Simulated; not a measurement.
# Ag2YIn, PBE: a self-consistent calculation at fixed positions

Program: an electronic-structure code (development build), plane waves with its own PAW datasets. The cell is strained, with displaced atoms. It was generated, and needn't be a real material.

## Input

Lengths are in Å, energies in eV and positions fractional. Keys for the starting density, mixing and convergence are left out.

```yaml
crystal:
  lattice:
    - [0.03707, 3.505216, 3.490818]
    - [3.529912, 0.007842, 3.520045]
    - [3.524368, 3.528899, 0.013387]
  atoms:
    - { symbol: Ag, position: [0.253206, 0.227165, 0.231243] }
    - { symbol: Ag, position: [0.724008, 0.681321, 0.760365] }
    - { symbol: "Y", position: [0.468569, 0.534811, 0.512265] }
    - { symbol: In, position: [0.013447, 0.976635, 0.969491] }
kpoints:
  mp_grid: { grid: [5, 5, 5], shift: [0.5, 0.0, 0.5] }
magnetization:
  spin_polarized: false
scf:
  occupations: { method: fermi_dirac }
  lower_state_search: "off"
hamiltonian:
  pseudopotentials: { kind: paw }
  xc: pbe
basis:
  ecutwfc: 420
```

## Result

- Free energy: -24628.6456 eV per cell, -6157.1614 eV per atom (its zero depends on the PAW datasets)
- Energy extrapolated to zero smearing: -24628.6172 eV per cell
- Valence electrons: 62
- k-points at the start of the run: 63
- Spin: not polarised

Electrons near each atom are the smooth valence density's integral over a sphere (radii in Å: Ag 1.40, Y 1.40, In 1.40). The spheres may overlap, only waves up to 11 Å⁻¹ are summed, and the values aren't ionic charges.

| Atom | Electrons |
|---|---|
| Ag 1 | 18.12 |
| Ag 2 | 18.15 |
| Y 3 | 8.93 |
| In 4 | 11.48 |

Long-wave Fourier components of the smooth valence density, as the integral over the cell of the density times exp(-iG·r), in electrons:

| h k l | d, Å | Re | Im |
|---|---|---|---|
| 1 1 1 | 4.072 | 6.19 | 4.72 |
| 0 1 0 | 4.060 | -1.61 | 1.69 |
| 0 0 1 | 4.051 | 5.04 | 2.41 |
| 1 0 0 | 4.015 | -0.18 | -2.36 |
| 1 0 1 | 3.513 | -13.2 | -1.08 |
| 0 1 1 | 3.508 | -12.6 | -7.62 |
| 1 1 0 | 3.498 | -10.7 | -9.16 |
| 1 1 2 | 2.494 | 29.3 | 10.6 |
| 1 2 1 | 2.493 | 25.7 | 14.0 |
| 0 1 -1 | 2.485 | 30.4 | 4.54 |
| 2 1 1 | 2.473 | 28.8 | 10.6 |
| 1 -1 0 | 2.471 | 30.5 | -4.35 |
| 1 0 -1 | 2.462 | 30.7 | 0.35 |
| 1 2 2 | 2.127 | -1.41 | 1.83 |

This state isn't known to be the ground state.
